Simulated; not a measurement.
# Fe4P2O10, PBE +U: a self-consistent calculation at fixed positions

Program: an electronic-structure code (development build), plane waves with its own PAW datasets. The cell matches entry 1545074 of the Crystallography Open Database, at 1.027 times its volume per atom.

## Input

Lengths are in Å, energies in eV and positions fractional. Keys for the starting density, mixing and convergence are left out.

```yaml
crystal:
  lattice:
    - [-2.6917123, 2.6917123, 6.28385684]
    - [2.6917123, -2.6917123, 6.28385684]
    - [2.6917123, 2.6917123, -6.28385684]
  atoms:
    - { symbol: Fe, position: [0.5, 0.5, 0.0] }
    - { symbol: Fe, position: [0.5, 0.0, 0.0] }
    - { symbol: Fe, position: [0.0, 0.5, 0.5] }
    - { symbol: Fe, position: [0.5, 0.5, 0.5] }
    - { symbol: P, position: [0.875, 0.125, 0.75] }
    - { symbol: P, position: [0.125, 0.875, 0.25] }
    - { symbol: O, position: [0.3025, 0.8075, 0.495] }
    - { symbol: O, position: [0.8075, 0.8125, 0.505] }
    - { symbol: O, position: [0.8125, 0.8075, 0.005] }
    - { symbol: O, position: [0.8075, 0.3025, 0.995] }
    - { symbol: O, position: [0.6975, 0.1925, 0.505] }
    - { symbol: O, position: [0.1925, 0.6975, 0.005] }
    - { symbol: O, position: [0.1875, 0.1925, 0.995] }
    - { symbol: O, position: [0.1925, 0.1875, 0.495] }
    - { symbol: O, position: [0.625, 0.375, 0.25] }
    - { symbol: O, position: [0.375, 0.625, 0.75] }
kpoints:
  mp_grid: { grid: [4, 4, 5], shift: [0.5, 0.5, 0.5] }
magnetization:
  spin_polarized: true
scf:
  occupations: { method: fermi_dirac }
hamiltonian:
  pseudopotentials: { kind: paw }
  xc: pbe
  hubbard:
    projectors: all-electron-ortho-atomic
    sites: [{ species: Fe, l: d, u_eff: 5.74 }]
basis:
  ecutwfc: 420
```

## Result

- Free energy: -25101.4290 eV per cell, -1568.8393 eV per atom (its zero depends on the PAW datasets)
- Energy extrapolated to zero smearing: -25101.4288 eV per cell
- Valence electrons: 134
- k-points at the start of the run: 40 (the crystal's symmetry wasn't imposed)
- Spin: collinear
- Total spin moment of the cell: about 0.0 μB

Electrons near each atom are the smooth valence density's integral over a sphere (radii in Å: Fe 1.40, P 1.39, O 0.95). The spheres may overlap, only waves up to 11 Å⁻¹ are summed, and the values aren't ionic charges. The spin moments are the program's own, from other spheres that don't overlap.

| Atom | Electrons | Spin moment, μB |
|---|---|---|
| Fe 1 | 15.46 | -3.99 |
| Fe 2 | 15.71 | 3.46 |
| Fe 3 | 15.71 | -3.46 |
| Fe 4 | 15.46 | 3.99 |
| P 5 | 9.11 | 0.00 |
| P 6 | 9.11 | 0.00 |
| O 7 | 5.92 | 0.06 |
| O 8 | 5.91 | -0.06 |
| O 9 | 5.91 | 0.06 |
| O 10 | 5.92 | -0.06 |
| O 11 | 5.92 | 0.06 |
| O 12 | 5.92 | -0.06 |
| O 13 | 5.91 | 0.06 |
| O 14 | 5.91 | -0.06 |
| O 15 | 5.71 | 0.00 |
| O 16 | 5.71 | 0.00 |

Long-wave Fourier components of the smooth valence density, as its integral over the cell times exp(-iG·r), in electrons:

| h k l | d, Å | Re | Im |
|---|---|---|---|
| 0 1 0 | 4.949 | -22.1 | 0.00 |
| 0 1 -1 | 4.949 | 22.5 | 0.00 |
| 1 0 0 | 4.949 | -22.1 | 0.00 |
| 1 0 -1 | 4.949 | -22.5 | 0.00 |
| 1 -1 0 | 3.807 | -0.37 | 0.00 |
| 1 2 -2 | 3.306 | -35.5 | 0.00 |
| 1 2 -1 | 3.306 | -36.0 | 0.00 |
| 2 1 -2 | 3.306 | -35.5 | 0.00 |
| 2 1 -1 | 3.306 | 36.0 | 0.00 |
| 0 2 -1 | 3.256 | -13.8 | 0.00 |
| 1 1 0 | 3.256 | 13.4 | 0.00 |
| 1 1 -2 | 3.256 | -14.2 | 0.00 |
| 2 0 -1 | 3.256 | 13.8 | 0.00 |
| 2 2 -2 | 3.142 | 37.8 | 0.00 |

This state isn't known to be the ground state.
